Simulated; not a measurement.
# O, r2SCAN: a self-consistent calculation at fixed positions

Program: an electronic-structure code (development build), plane waves with its own PAW datasets. The system is an isolated atom, molecule or cluster in a periodic box.

## Input

Lengths are in Å, energies in eV and positions fractional. Keys for the starting density, mixing and convergence are left out.

```yaml
crystal:
  lattice:
    - [11.023225, 0.0, 0.0]
    - [0.0, 8.419352, 0.0]
    - [0.0, 0.0, 11.851561]
  atoms:
    - { symbol: O, position: [0.180235, 0.042297, 0.257636] }
kpoints:
  mp_grid: { grid: [1, 1, 1], shift: [0.0, 0.0, 0.0] }
magnetization:
  spin_polarized: false
scf:
  occupations: { method: gaussian, width: 0.0649 }
  lower_state_search: "off"
hamiltonian:
  pseudopotentials: { kind: paw }
  xc: r2scan
basis:
  ecutwfc: 500
```

## Result

- Free energy: -560.3624 eV per cell, -560.3624 eV per atom (its zero depends on the PAW datasets)
- Energy extrapolated to zero smearing: -560.3123 eV per cell
- Valence electrons: 6
- k-points at the start of the run: 1
- Spin: not polarised

Electrons near each atom are the smooth valence density's integral over a sphere (radii in Å: O 0.95). The spheres may overlap, only waves up to 11 Å⁻¹ are summed, and the values aren't ionic charges.

| Atom | Electrons |
|---|---|
| O 1 | 5.02 |

Long-wave Fourier components of the smooth valence density, as its integral over the cell times exp(-iG·r), in electrons:

| h k l | d, Å | Re | Im |
|---|---|---|---|
| 0 0 1 | 11.852 | -0.28 | -5.84 |
| 1 0 0 | 11.023 | 2.47 | -5.28 |
| 0 1 0 | 8.419 | 5.51 | -1.50 |
| 1 0 1 | 8.072 | -5.26 | -2.16 |
| 1 0 -1 | 8.072 | 5.03 | 2.66 |
| 0 1 1 | 6.864 | -1.72 | -5.30 |
| 0 1 -1 | 6.864 | 1.20 | 5.44 |
| 1 1 0 | 6.691 | 0.95 | -5.47 |
| 1 -1 0 | 6.691 | 3.59 | -4.23 |
| 0 0 2 | 5.926 | -5.41 | 0.52 |
| 1 1 1 | 5.827 | -5.38 | -0.67 |
| 1 1 -1 | 5.827 | 5.29 | 1.19 |
| 1 -1 1 | 5.827 | -4.29 | -3.31 |
| 1 -1 -1 | 5.827 | 3.96 | 3.70 |

This state isn't known to be the ground state.
